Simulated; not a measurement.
# F8Ni2Br2, r2SCAN: a self-consistent calculation at fixed positions

Program: an electronic-structure code (development build), plane waves with its own PAW datasets. The cell is a known structure type with other elements put in, then strained and with its atoms displaced. It was generated, and needn't be a real material.

## Input

Lengths are in Å, energies in eV and positions fractional. Keys for the starting density, mixing and convergence are left out.

```yaml
crystal:
  lattice:
    - [-5.509392, 0.063335, 0.050392]
    - [-0.036624, 0.005843, 3.972918]
    - [-0.099044, 7.142722, 1.996707]
  atoms:
    - { symbol: F, position: [0.978884, 0.07931, 0.854644] }
    - { symbol: F, position: [0.486051, 0.913508, 0.12848] }
    - { symbol: F, position: [0.256695, 0.683321, 0.669151] }
    - { symbol: F, position: [0.75573, 0.315766, 0.334143] }
    - { symbol: Ni, position: [0.99046, 0.59947, 0.795053] }
    - { symbol: Ni, position: [0.502955, 0.429274, 0.182221] }
    - { symbol: Br, position: [0.532118, 0.14181, 0.678547] }
    - { symbol: Br, position: [0.064912, 0.897535, 0.293956] }
    - { symbol: F, position: [0.769416, 0.724523, 0.591718] }
    - { symbol: F, position: [0.281465, 0.343026, 0.390239] }
    - { symbol: F, position: [0.176422, 0.508848, 0.057278] }
    - { symbol: F, position: [0.635162, 0.59405, 0.93175] }
kpoints:
  mp_grid: { grid: [3, 5, 3], shift: [0.5, 0.0, 0.0] }
magnetization:
  spin_polarized: false
scf:
  occupations: { method: fermi_dirac }
  lower_state_search: "off"
hamiltonian:
  pseudopotentials: { kind: paw }
  xc: r2scan
basis:
  ecutwfc: 500
```

## Result

- Free energy: -23741.5625 eV per cell, -1978.4635 eV per atom (its zero depends on the PAW datasets)
- Energy extrapolated to zero smearing: -23741.3498 eV per cell
- Valence electrons: 106
- k-points at the start of the run: 23
- Spin: not polarised

Electrons near each atom are the smooth valence density's integral over a sphere (radii in Å: F 0.96, Ni 1.38, Br 1.40). The spheres may overlap, only waves up to 11 Å⁻¹ are summed, and the values aren't ionic charges.

| Atom | Electrons |
|---|---|
| F 1 | 6.65 |
| F 2 | 6.67 |
| F 3 | 6.71 |
| F 4 | 6.66 |
| Ni 5 | 17.99 |
| Ni 6 | 18.19 |
| Br 7 | 5.64 |
| Br 8 | 5.64 |
| F 9 | 6.62 |
| F 10 | 6.63 |
| F 11 | 6.65 |
| F 12 | 6.66 |

Long-wave Fourier components of the smooth valence density, as its integral over the cell times exp(-iG·r), in electrons:

| h k l | d, Å | Re | Im |
|---|---|---|---|
| 0 0 1 | 7.138 | 11.2 | 0.82 |
| 1 0 0 | 5.508 | -2.26 | -0.32 |
| 1 0 1 | 4.409 | -7.08 | 27.2 |
| 1 0 -1 | 4.313 | 1.78 | -29.1 |
| 0 1 1 | 3.830 | -29.8 | 5.09 |
| 0 1 0 | 3.825 | -29.1 | 6.41 |
| 0 0 2 | 3.569 | -22.5 | -3.05 |
| 1 1 1 | 3.180 | 1.44 | -21.6 |
| 1 1 0 | 3.159 | 2.38 | 13.9 |
| 1 -1 0 | 3.124 | 3.25 | -9.10 |
| 1 -1 -1 | 3.110 | -0.73 | 17.6 |
| 0 1 2 | 3.054 | 17.2 | 2.07 |
| 0 1 -1 | 3.046 | 13.5 | 0.92 |
| 1 0 2 | 3.027 | -10.4 | 25.5 |

This state isn't known to be the ground state.
